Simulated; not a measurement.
# C6SeOCl12, a composed functional: a self-consistent calculation at fixed positions

Program: an electronic-structure code (development build), plane waves with its own PAW datasets. The system is an isolated atom, molecule or cluster in a periodic box.

## Input

Lengths are in Å, energies in eV and positions fractional. Keys for the starting density, mixing and convergence are left out.

```yaml
crystal:
  lattice:
    - [14.719364, 0.0, 0.0]
    - [0.0, 16.997538, 0.0]
    - [0.0, 0.0, 18.678881]
  atoms:
    - { symbol: C, position: [0.493386406, 0.53883655, 0.625490249] }
    - { symbol: Se, position: [0.400598827, 0.532917483, 0.678586832] }
    - { symbol: O, position: [0.481690926, 0.509320254, 0.557094988] }
    - { symbol: C, position: [0.564240614, 0.599782034, 0.642651561] }
    - { symbol: C, position: [0.507382055, 0.429292004, 0.548281872] }
    - { symbol: C, position: [0.529693813, 0.410917662, 0.466381903] }
    - { symbol: C, position: [0.464564264, 0.449332661, 0.417642531] }
    - { symbol: C, position: [0.468109572, 0.413764971, 0.337426892] }
    - { symbol: Cl, position: [0.626183545, 0.572270797, 0.71982009] }
    - { symbol: Cl, position: [0.644451535, 0.608404975, 0.56856328] }
    - { symbol: Cl, position: [0.517696854, 0.692105569, 0.658341288] }
    - { symbol: Cl, position: [0.419890586, 0.368673427, 0.579988257] }
    - { symbol: Cl, position: [0.602827501, 0.410675666, 0.603016774] }
    - { symbol: Cl, position: [0.539190261, 0.307894431, 0.462857053] }
    - { symbol: Cl, position: [0.643384232, 0.453225016, 0.451436071] }
    - { symbol: Cl, position: [0.355548465, 0.447473353, 0.446078191] }
    - { symbol: Cl, position: [0.495850119, 0.556892691, 0.409921749] }
    - { symbol: Cl, position: [0.582624463, 0.407031719, 0.304714392] }
    - { symbol: Cl, position: [0.415282178, 0.321618, 0.334638264] }
    - { symbol: Cl, position: [0.403130101, 0.472357261, 0.28017991] }
kpoints:
  mp_grid: { grid: [1, 1, 1], shift: [0.0, 0.0, 0.0] }
magnetization:
  spin_polarized: false
scf:
  occupations: { method: fixed }
  lower_state_search: "off"
hamiltonian:
  pseudopotentials: { kind: paw }
  xc:
    exchange: { pbe: { weight: 1.0, kappa: 0.652, mu: 0.1021 } }
    correlation: lda
basis:
  ecutwfc: 420
```

## Result

- Free energy: -20347.7141 eV per cell, -1017.3857 eV per atom (its zero depends on the PAW datasets)
- Valence electrons: 130
- k-points at the start of the run: 1
- Spin: not polarised

Electrons near each atom are the smooth valence density's integral over a sphere (radii in Å: C 1.06, Se 1.40, O 0.95, Cl 1.28). The spheres may overlap, only waves up to 11 Å⁻¹ are summed, and the values aren't ionic charges.

| Atom | Electrons |
|---|---|
| C 1 | 4.69 |
| Se 2 | 15.39 |
| O 3 | 5.99 |
| C 4 | 4.32 |
| C 5 | 4.53 |
| C 6 | 4.39 |
| C 7 | 4.42 |
| C 8 | 4.24 |
| Cl 9 | 6.34 |
| Cl 10 | 6.29 |
| Cl 11 | 6.38 |
| Cl 12 | 6.40 |
| Cl 13 | 6.37 |
| Cl 14 | 6.37 |
| Cl 15 | 6.30 |
| Cl 16 | 6.46 |
| Cl 17 | 6.24 |
| Cl 18 | 6.32 |
| Cl 19 | 6.38 |
| Cl 20 | 6.38 |

Long-wave Fourier components of the smooth valence density, as its integral over the cell times exp(-iG·r), in electrons:

| h k l | d, Å | Re | Im |
|---|---|---|---|
| 0 0 1 | 18.679 | -86.0 | 11.3 |
| 0 1 0 | 16.997 | -104 | -14.4 |
| 1 0 0 | 14.719 | -108 | 0.09 |
| 0 1 1 | 12.572 | 43.7 | 3.67 |
| 0 1 -1 | 12.572 | 92.5 | 23.8 |
| 1 0 1 | 11.561 | 66.0 | -11.2 |
| 1 0 -1 | 11.561 | 76.9 | 5.93 |
| 1 1 0 | 11.127 | 79.1 | 13.9 |
| 1 -1 0 | 11.127 | 91.0 | -11.2 |
| 1 1 1 | 9.559 | -29.4 | -4.27 |
| 1 1 -1 | 9.559 | -75.8 | -17.0 |
| 1 -1 1 | 9.559 | -76.7 | 21.8 |
| 1 -1 -1 | 9.559 | -42.1 | 4.56 |
| 0 0 2 | 9.339 | 6.17 | -13.4 |

This state isn't known to be the ground state.
